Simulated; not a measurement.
# HoO6OsBa2, r2SCAN: a self-consistent calculation at fixed positions

Program: an electronic-structure code (development build), plane waves with its own PAW datasets. The cell is a known structure type with other elements put in, at an estimated volume. It was generated, and needn't be a real material.

## Input

Lengths are in Å, energies in eV and positions fractional. Keys for the starting density, mixing and convergence are left out.

```yaml
crystal:
  lattice:
    - [0.0, 4.163217, 4.163217]
    - [4.163217, 0.0, 4.163217]
    - [4.163217, 4.163217, 0.0]
  atoms:
    - { symbol: Ho, position: [0.5, 0.5, 0.5] }
    - { symbol: O, position: [0.75, 0.25, 0.25] }
    - { symbol: O, position: [0.25, 0.75, 0.25] }
    - { symbol: O, position: [0.25, 0.75, 0.75] }
    - { symbol: O, position: [0.75, 0.25, 0.75] }
    - { symbol: O, position: [0.25, 0.25, 0.75] }
    - { symbol: O, position: [0.75, 0.75, 0.25] }
    - { symbol: Os, position: [0.0, 0.0, 0.0] }
    - { symbol: Ba, position: [0.25, 0.25, 0.25] }
    - { symbol: Ba, position: [0.75, 0.75, 0.75] }
kpoints:
  mp_grid: { grid: [4, 4, 4], shift: [0.0, 0.0, 0.0] }
magnetization:
  spin_polarized: false
scf:
  occupations: { method: fermi_dirac }
  lower_state_search: standard
hamiltonian:
  pseudopotentials: { kind: paw }
  xc: r2scan
basis:
  ecutwfc: 500
```

## Result

- Free energy: -38075.3229 eV per cell, -3807.5323 eV per atom (its zero depends on the PAW datasets)
- Energy extrapolated to zero smearing: -38075.1223 eV per cell
- Valence electrons: 93
- k-points at the start of the run: 36 (the crystal's symmetry wasn't imposed)
- Spin: not polarised

Electrons near each atom are the smooth valence density's integral over a sphere (radii in Å: Ho 1.40, O 0.95, Os 1.40, Ba 1.40). The spheres may overlap, only waves up to 11 Å⁻¹ are summed, and the values aren't ionic charges.

| Atom | Electrons |
|---|---|
| Ho 1 | 19.66 |
| O 2 | 5.70 |
| O 3 | 5.70 |
| O 4 | 5.70 |
| O 5 | 5.70 |
| O 6 | 5.70 |
| O 7 | 5.70 |
| Os 8 | 14.82 |
| Ba 9 | 7.36 |
| Ba 10 | 7.36 |

Long-wave Fourier components of the smooth valence density, as its integral over the cell times exp(-iG·r), in electrons:

| h k l | d, Å | Re | Im |
|---|---|---|---|
| 0 0 1 | 4.807 | -4.78 | 0.00 |
| 0 1 0 | 4.807 | -4.80 | 0.00 |
| 1 0 0 | 4.807 | -4.78 | 0.00 |
| 1 1 1 | 4.807 | -4.78 | 0.00 |
| 0 1 1 | 4.163 | 27.3 | 0.00 |
| 1 0 1 | 4.163 | 27.3 | 0.00 |
| 1 1 0 | 4.163 | 27.3 | 0.00 |
| 0 1 -1 | 2.944 | 19.7 | 0.00 |
| 1 0 -1 | 2.944 | 19.7 | 0.00 |
| 1 1 2 | 2.944 | 19.7 | 0.00 |
| 1 2 1 | 2.944 | 19.7 | 0.00 |
| 1 -1 0 | 2.944 | 19.7 | 0.00 |
| 2 1 1 | 2.944 | 19.7 | 0.00 |
| 0 1 2 | 2.510 | -4.46 | 0.00 |

This state isn't known to be the ground state.
